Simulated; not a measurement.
# Lu2Si2O7, r2SCAN: a self-consistent calculation at fixed positions

Program: an electronic-structure code (development build), plane waves with its own PAW datasets. The cell matches entry 8100597 of the Crystallography Open Database, at 0.984 times its volume per atom.

## Input

Lengths are in Å, energies in eV and positions fractional. Keys for the starting density, mixing and convergence are left out.

```yaml
crystal:
  lattice:
    - [3.363183, 4.394221, 0.0]
    - [3.363183, -4.394221, 0.0]
    - [0.973572, 0.0, -4.584235]
  atoms:
    - { symbol: Lu, position: [0.30718, 0.69282, 0.0] }
    - { symbol: Lu, position: [0.69282, 0.30718, 0.0] }
    - { symbol: Si, position: [0.2196, 0.2196, 0.5879] }
    - { symbol: Si, position: [0.7804, 0.7804, 0.4121] }
    - { symbol: O, position: [0.0, 0.0, 0.5] }
    - { symbol: O, position: [0.3832, 0.3832, 0.2844] }
    - { symbol: O, position: [0.6168, 0.6168, 0.7156] }
    - { symbol: O, position: [0.3877, 0.0857, 0.78] }
    - { symbol: O, position: [0.9143, 0.6123, 0.22] }
    - { symbol: O, position: [0.6123, 0.9143, 0.22] }
    - { symbol: O, position: [0.0857, 0.3877, 0.78] }
kpoints:
  mp_grid: { grid: [4, 4, 4], shift: [0.0, 0.0, 0.0] }
magnetization:
  spin_polarized: false
scf:
  occupations: { method: methfessel_paxton, width: 0.2534 }
  lower_state_search: "off"
hamiltonian:
  pseudopotentials: { kind: paw }
  xc: r2scan
basis:
  ecutwfc: 500
```

## Result

- Free energy: -34765.7570 eV per cell, -3160.5234 eV per atom (its zero depends on the PAW datasets)
- Energy extrapolated to zero smearing: -34765.7570 eV per cell
- Valence electrons: 100
- k-points at the start of the run: 24
- Spin: not polarised

Electrons near each atom are the smooth valence density's integral over a sphere (radii in Å: Lu 1.40, Si 1.40, O 0.95). The spheres may overlap, only waves up to 11 Å⁻¹ are summed, and the values aren't ionic charges.

| Atom | Electrons |
|---|---|
| Lu 1 | 23.07 |
| Lu 2 | 23.07 |
| Si 3 | 7.44 |
| Si 4 | 7.44 |
| O 5 | 6.03 |
| O 6 | 5.95 |
| O 7 | 5.95 |
| O 8 | 5.92 |
| O 9 | 5.92 |
| O 10 | 5.92 |
| O 11 | 5.92 |

Long-wave Fourier components of the smooth valence density, as its integral over the cell times exp(-iG·r), in electrons:

| h k l | d, Å | Re | Im |
|---|---|---|---|
| 0 1 0 | 5.267 | -15.9 | 0.00 |
| 1 0 0 | 5.267 | -15.9 | 0.00 |
| 0 0 1 | 4.584 | 34.1 | 0.00 |
| 1 -1 0 | 4.394 | -17.5 | 0.00 |
| 0 1 1 | 3.784 | -10.8 | 0.00 |
| 1 0 1 | 3.784 | -10.8 | 0.00 |
| 1 1 0 | 3.290 | 20.6 | 0.00 |
| 0 1 -1 | 3.204 | -21.6 | 0.00 |
| 1 0 -1 | 3.204 | -21.6 | 0.00 |
| 1 -1 1 | 3.172 | -36.4 | 0.00 |
| 1 -1 -1 | 3.172 | -36.4 | 0.00 |
| 1 1 1 | 2.982 | 39.8 | 0.00 |
| 1 -2 0 | 2.676 | 25.1 | 0.00 |
| 2 -1 0 | 2.676 | 25.1 | 0.00 |

This state isn't known to be the ground state.
